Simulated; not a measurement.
# F6CoSn, r2SCAN: a self-consistent calculation at fixed positions

Program: an electronic-structure code (development build), plane waves with its own PAW datasets. The cell is strained, with displaced atoms. It was generated, and needn't be a real material.

## Input

Lengths are in Å, energies in eV and positions fractional. Keys for the starting density, mixing and convergence are left out.

```yaml
crystal:
  lattice:
    - [5.278996, -0.139119, 0.110979]
    - [-2.759978, 4.595333, 0.016649]
    - [0.179231, -2.942939, 4.536408]
  atoms:
    - { symbol: F, position: [0.428169, 0.238049, 0.255477] }
    - { symbol: F, position: [0.995284, 0.434222, 0.237862] }
    - { symbol: F, position: [0.785487, 0.816486, 0.236454] }
    - { symbol: F, position: [0.582991, 0.763648, 0.750293] }
    - { symbol: F, position: [0.978848, 0.571805, 0.759123] }
    - { symbol: F, position: [0.165644, 0.158226, 0.734636] }
    - { symbol: Co, position: [0.487972, 0.985062, 0.482223] }
    - { symbol: Sn, position: [0.997965, 0.036518, 0.029231] }
kpoints:
  mp_grid: { grid: [4, 5, 4], shift: [0.0, 0.5, 0.5] }
magnetization:
  spin_polarized: false
scf:
  occupations: { method: fermi_dirac }
  lower_state_search: "off"
hamiltonian:
  pseudopotentials: { kind: paw }
  xc: r2scan
basis:
  ecutwfc: 500
```

## Result

- Free energy: -16026.0917 eV per cell, -2003.2615 eV per atom (its zero depends on the PAW datasets)
- Energy extrapolated to zero smearing: -16025.9799 eV per cell
- Valence electrons: 73
- k-points at the start of the run: 40
- Spin: not polarised

Electrons near each atom are the smooth valence density's integral over a sphere (radii in Å: F 0.96, Co 1.39, Sn 1.40). The spheres may overlap, only waves up to 11 Å⁻¹ are summed, and the values aren't ionic charges.

| Atom | Electrons |
|---|---|
| F 1 | 6.68 |
| F 2 | 6.76 |
| F 3 | 6.75 |
| F 4 | 6.70 |
| F 5 | 6.67 |
| F 6 | 6.71 |
| Co 7 | 15.44 |
| Sn 8 | 12.83 |

Long-wave Fourier components of the smooth valence density, as the integral over the cell of the density times exp(-iG·r), in electrons:

| h k l | d, Å | Re | Im |
|---|---|---|---|
| 0 0 1 | 4.580 | -3.50 | -3.35 |
| 1 -1 0 | 4.387 | 2.01 | 2.32 |
| 1 0 0 | 4.301 | 1.95 | 1.19 |
| 0 1 -1 | 4.250 | 1.86 | 0.00 |
| 1 -1 1 | 3.897 | 18.0 | 3.16 |
| 0 1 0 | 3.835 | 18.4 | -0.16 |
| 1 0 -1 | 3.646 | 18.4 | 0.56 |
| 1 0 1 | 2.792 | 24.0 | 3.56 |
| 1 -1 -1 | 2.738 | 21.2 | 0.96 |
| 0 1 -2 | 2.691 | 22.7 | -0.42 |
| 1 -2 1 | 2.679 | 5.83 | 0.24 |
| 2 -1 0 | 2.635 | 4.58 | 2.02 |
| 1 1 -1 | 2.557 | 5.69 | -0.34 |
| 1 -1 2 | 2.390 | -8.00 | -4.19 |

This state isn't known to be the ground state. Spin polarisation was switched off, and a magnetic state may lie much lower.
